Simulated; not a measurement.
# O2S2Pr2Cu2, PBE: a self-consistent calculation at fixed positions

Program: an electronic-structure code (development build), plane waves with its own PAW datasets. The cell matches entry 1526831 of the Crystallography Open Database, at 1.010 times its volume per atom.

## Input

Lengths are in Å, energies in eV and positions fractional. Keys for the starting density, mixing and convergence are left out.

```yaml
crystal:
  lattice:
    - [3.955261, 0.0, 0.0]
    - [0.0, 3.955261, 0.0]
    - [0.0, 0.0, 8.468406]
  atoms:
    - { symbol: O, position: [0.75, 0.25, 0.0] }
    - { symbol: O, position: [0.25, 0.75, 0.0] }
    - { symbol: S, position: [0.25, 0.25, 0.6678] }
    - { symbol: S, position: [0.75, 0.75, 0.3322] }
    - { symbol: Pr, position: [0.25, 0.25, 0.14671] }
    - { symbol: Pr, position: [0.75, 0.75, 0.85329] }
    - { symbol: Cu, position: [0.75, 0.25, 0.5] }
    - { symbol: Cu, position: [0.25, 0.75, 0.5] }
kpoints:
  mp_grid: { grid: [5, 5, 2], shift: [0.0, 0.0, 0.0] }
magnetization:
  spin_polarized: false
scf:
  occupations: { method: fermi_dirac }
  lower_state_search: "off"
hamiltonian:
  pseudopotentials: { kind: paw }
  xc: pbe
basis:
  ecutwfc: 420
```

## Result

- Free energy: -30068.1553 eV per cell, -3758.5194 eV per atom (its zero depends on the PAW datasets)
- Energy extrapolated to zero smearing: -30067.6924 eV per cell
- Valence electrons: 88
- k-points at the start of the run: 12
- Spin: not polarised

Electrons near each atom are the smooth valence density's integral over a sphere (radii in Å: O 0.95, S 1.32, Pr 1.40, Cu 1.40). The spheres may overlap, only waves up to 11 Å⁻¹ are summed, and the values aren't ionic charges.

| Atom | Electrons |
|---|---|
| O 1 | 5.70 |
| O 2 | 5.70 |
| S 3 | 5.42 |
| S 4 | 5.42 |
| Pr 5 | 10.52 |
| Pr 6 | 10.52 |
| Cu 7 | 18.57 |
| Cu 8 | 18.57 |

Long-wave Fourier components of the smooth valence density, as its integral over the cell times exp(-iG·r), in electrons:

| h k l | d, Å | Re | Im |
|---|---|---|---|
| 0 0 1 | 8.468 | -16.4 | 0.00 |
| 0 0 2 | 4.234 | 34.9 | 0.00 |
| 0 1 1 | 3.584 | -5.19 | 0.00 |
| 0 1 -1 | 3.584 | 5.19 | 0.00 |
| 1 0 1 | 3.584 | -5.19 | 0.00 |
| 1 0 -1 | 3.584 | 5.19 | 0.00 |
| 0 1 2 | 2.890 | -14.5 | 0.00 |
| 0 1 -2 | 2.890 | 14.5 | 0.00 |
| 1 0 2 | 2.890 | -14.5 | 0.00 |
| 1 0 -2 | 2.890 | 14.5 | 0.00 |
| 0 0 3 | 2.823 | -24.6 | 0.00 |
| 1 1 0 | 2.797 | 22.1 | 0.00 |
| 1 -1 0 | 2.797 | -22.1 | 0.00 |
| 1 1 1 | 2.656 | -22.8 | 0.00 |

This state isn't known to be the ground state.
